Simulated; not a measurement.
# Ge3Rh3Er3, PBE: a self-consistent calculation at fixed positions

Program: an electronic-structure code (development build), plane waves with its own PAW datasets. The cell is a known structure type with other elements put in, then strained and with its atoms displaced. It was generated, and needn't be a real material.

## Input

Lengths are in Å, energies in eV and positions fractional. Keys for the starting density, mixing and convergence are left out.

```yaml
crystal:
  lattice:
    - [7.078006, -0.004658, 0.021197]
    - [-3.543037, 6.132774, 0.004223]
    - [0.010472, 0.008455, 3.471632]
  atoms:
    - { symbol: Ge, position: [0.260104, 0.994661, 0.51232] }
    - { symbol: Ge, position: [0.74788, 0.740521, 0.499872] }
    - { symbol: Ge, position: [0.996732, 0.262545, 0.495969] }
    - { symbol: Rh, position: [0.67833, 0.338687, 0.506003] }
    - { symbol: Rh, position: [0.349009, 0.667764, 0.513638] }
    - { symbol: Er, position: [0.605049, 0.000986, 0.005212] }
    - { symbol: Er, position: [0.407167, 0.390345, 0.001798] }
    - { symbol: Er, position: [0.004096, 0.608943, 0.977379] }
    - { symbol: Rh, position: [0.009022, 0.011329, 0.01445] }
kpoints:
  mp_grid: { grid: [3, 3, 5], shift: [0.0, 0.0, 0.5] }
magnetization:
  spin_polarized: false
scf:
  occupations: { method: gaussian, width: 0.259 }
  lower_state_search: "off"
hamiltonian:
  pseudopotentials: { kind: paw }
  xc: pbe
basis:
  ecutwfc: 420
```

## Result

- Free energy: -68357.8024 eV per cell, -7595.3114 eV per atom (its zero depends on the PAW datasets)
- Energy extrapolated to zero smearing: -68357.0293 eV per cell
- Valence electrons: 159
- k-points at the start of the run: 23
- Spin: not polarised

Electrons near each atom are the smooth valence density's integral over a sphere (radii in Å: Ge 1.40, Rh 1.40, Er 1.40). The spheres may overlap, only waves up to 11 Å⁻¹ are summed, and the values aren't ionic charges.

| Atom | Electrons |
|---|---|
| Ge 1 | 13.20 |
| Ge 2 | 13.20 |
| Ge 3 | 13.21 |
| Rh 4 | 16.55 |
| Rh 5 | 16.48 |
| Er 6 | 20.31 |
| Er 7 | 20.32 |
| Er 8 | 20.30 |
| Rh 9 | 16.72 |

Long-wave Fourier components of the smooth valence density, as its integral over the cell times exp(-iG·r), in electrons:

| h k l | d, Å | Re | Im |
|---|---|---|---|
| 1 -1 0 | 6.133 | -0.74 | -1.56 |
| 0 1 0 | 6.130 | -0.25 | -0.50 |
| 1 0 0 | 6.126 | -0.91 | 1.47 |
| 1 -2 0 | 3.541 | 3.03 | 13.9 |
| 2 -1 0 | 3.539 | 1.65 | -13.9 |
| 1 1 0 | 3.537 | 4.66 | 9.77 |
| 0 0 1 | 3.472 | 4.14 | 2.49 |
| 2 -2 0 | 3.067 | 11.6 | -2.13 |
| 0 2 0 | 3.065 | 11.3 | -0.26 |
| 2 0 0 | 3.063 | 15.0 | 0.46 |
| 1 0 1 | 3.030 | 4.92 | -0.71 |
| 0 1 1 | 3.027 | 3.41 | -4.41 |
| 1 -1 1 | 3.025 | 6.88 | -4.66 |
| 1 -1 -1 | 3.018 | 2.74 | 1.51 |

This state isn't known to be the ground state.
